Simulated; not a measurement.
# Zn2AgAu, PBE: a self-consistent calculation at fixed positions

Program: an electronic-structure code (development build), plane waves with its own PAW datasets. The cell matches entry 2310025 of the Crystallography Open Database, at 1.028 times its volume per atom.

## Input

Lengths are in Å, energies in eV and positions fractional. Keys for the starting density, mixing and convergence are left out.

```yaml
crystal:
  lattice:
    - [0.0, 3.176594, 3.176594]
    - [3.176594, 0.0, 3.176594]
    - [3.176594, 3.176594, 0.0]
  atoms:
    - { symbol: Zn, position: [0.25, 0.25, 0.25] }
    - { symbol: Zn, position: [0.75, 0.75, 0.75] }
    - { symbol: Ag, position: [0.0, 0.0, 0.0] }
    - { symbol: Au, position: [0.5, 0.5, 0.5] }
kpoints:
  mp_grid: { grid: [5, 5, 5], shift: [0.0, 0.0, 0.0] }
magnetization:
  spin_polarized: false
scf:
  occupations: { method: fermi_dirac }
  lower_state_search: "off"
hamiltonian:
  pseudopotentials: { kind: paw }
  xc: pbe
basis:
  ecutwfc: 420
```

## Result

- Free energy: -27378.5941 eV per cell, -6844.6485 eV per atom (its zero depends on the PAW datasets)
- Energy extrapolated to zero smearing: -27378.5756 eV per cell
- Valence electrons: 62
- k-points at the start of the run: 10
- Spin: not polarised

Electrons near each atom are the smooth valence density's integral over a sphere (radii in Å: Zn 1.40, Ag 1.40, Au 1.40). The spheres may overlap, only waves up to 11 Å⁻¹ are summed, and the values aren't ionic charges.

| Atom | Electrons |
|---|---|
| Zn 1 | 11.31 |
| Zn 2 | 11.31 |
| Ag 3 | 18.13 |
| Au 4 | 17.89 |

Long-wave Fourier components of the smooth valence density, as its integral over the cell times exp(-iG·r), in electrons:

| h k l | d, Å | Re | Im |
|---|---|---|---|
| 1 1 1 | 3.668 | 0.68 | 0.00 |
| 0 0 1 | 3.668 | 0.68 | 0.00 |
| 0 1 0 | 3.668 | 0.68 | 0.00 |
| 1 0 0 | 3.668 | 0.68 | 0.00 |
| 0 1 1 | 3.177 | 8.06 | 0.00 |
| 1 0 1 | 3.177 | 8.06 | 0.00 |
| 1 1 0 | 3.177 | 8.06 | 0.00 |
| 1 1 2 | 2.246 | 32.0 | 0.00 |
| 1 2 1 | 2.246 | 32.0 | 0.00 |
| 1 -1 0 | 2.246 | 32.0 | 0.00 |
| 2 1 1 | 2.246 | 32.0 | 0.00 |
| 0 1 -1 | 2.246 | 32.0 | 0.00 |
| 1 0 -1 | 2.246 | 32.0 | 0.00 |
| 0 1 2 | 1.916 | 1.35 | 0.00 |

This state isn't known to be the ground state.
